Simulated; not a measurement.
# Hg2O4H2, r2SCAN with spin-orbit coupling: a self-consistent calculation at fixed positions

Program: an electronic-structure code (development build), plane waves with its own PAW datasets. The cell is a known structure type with other elements put in, at an estimated volume. It was generated, and needn't be a real material.

## Input

Lengths are in Å, energies in eV and positions fractional. Keys for the starting density, mixing and convergence are left out.

```yaml
crystal:
  lattice:
    - [2.799856, 2.827532, 0.0]
    - [2.799856, -2.827532, 0.0]
    - [0.0, 0.0, -6.162451]
  atoms:
    - { symbol: Hg, position: [0.25, 0.75, 0.21] }
    - { symbol: Hg, position: [0.75, 0.25, 0.79] }
    - { symbol: O, position: [0.47, 0.97, 0.34] }
    - { symbol: O, position: [0.03, 0.53, 0.34] }
    - { symbol: O, position: [0.97, 0.47, 0.66] }
    - { symbol: O, position: [0.53, 0.03, 0.66] }
    - { symbol: H, position: [0.25, 0.75, 0.88] }
    - { symbol: H, position: [0.75, 0.25, 0.12] }
kpoints:
  mp_grid: { grid: [5, 5, 3], shift: [0.5, 0.5, 0.5] }
magnetization:
  noncollinear: true
  spin_orbit: true
scf:
  occupations: { method: methfessel_paxton, width: 0.021 }
hamiltonian:
  pseudopotentials: { kind: paw_fr }
  xc: r2scan
basis:
  ecutwfc: 500
```

## Result

- Free energy: -29869.2444 eV per cell, -3733.6555 eV per atom (its zero depends on the PAW datasets)
- Energy extrapolated to zero smearing: -29869.2443 eV per cell
- Valence electrons: 66
- k-points at the start of the run: 18
- Spin: spinor wavefunctions, with every site's spin moment under 0.01 μB

Electrons near each atom are the smooth valence density's integral over a sphere (radii in Å: Hg 1.40, O 0.95, H 0.66). The spheres may overlap, only waves up to 11 Å⁻¹ are summed, and the values aren't ionic charges.

| Atom | Electrons |
|---|---|
| Hg 1 | 21.86 |
| Hg 2 | 21.86 |
| O 3 | 6.41 |
| O 4 | 6.41 |
| O 5 | 6.41 |
| O 6 | 6.41 |
| H 7 | 0.55 |
| H 8 | 0.55 |

Long-wave Fourier components of the smooth valence density, as its integral over the cell times exp(-iG·r), in electrons:

| h k l | d, Å | Re | Im |
|---|---|---|---|
| 0 0 1 | 6.162 | -2.02 | 0.00 |
| 0 1 1 | 3.343 | 27.7 | 0.00 |
| 0 1 -1 | 3.343 | -27.7 | 0.00 |
| 1 0 1 | 3.343 | -27.7 | 0.00 |
| 1 0 -1 | 3.343 | 27.7 | 0.00 |
| 0 0 2 | 3.081 | -29.4 | 0.00 |
| 1 -1 0 | 2.828 | -41.2 | 0.00 |
| 1 1 0 | 2.800 | 8.58 | 0.00 |
| 1 -1 1 | 2.570 | 2.22 | 0.00 |
| 1 -1 -1 | 2.570 | 2.22 | 0.00 |
| 1 1 1 | 2.549 | 14.4 | 0.00 |
| 1 1 -1 | 2.549 | 14.4 | 0.00 |
| 0 1 2 | 2.436 | 6.09 | 0.00 |
| 0 1 -2 | 2.436 | -6.09 | 0.00 |

A later search on this cell and these settings reached a lower state, so the state above isn't the ground state.
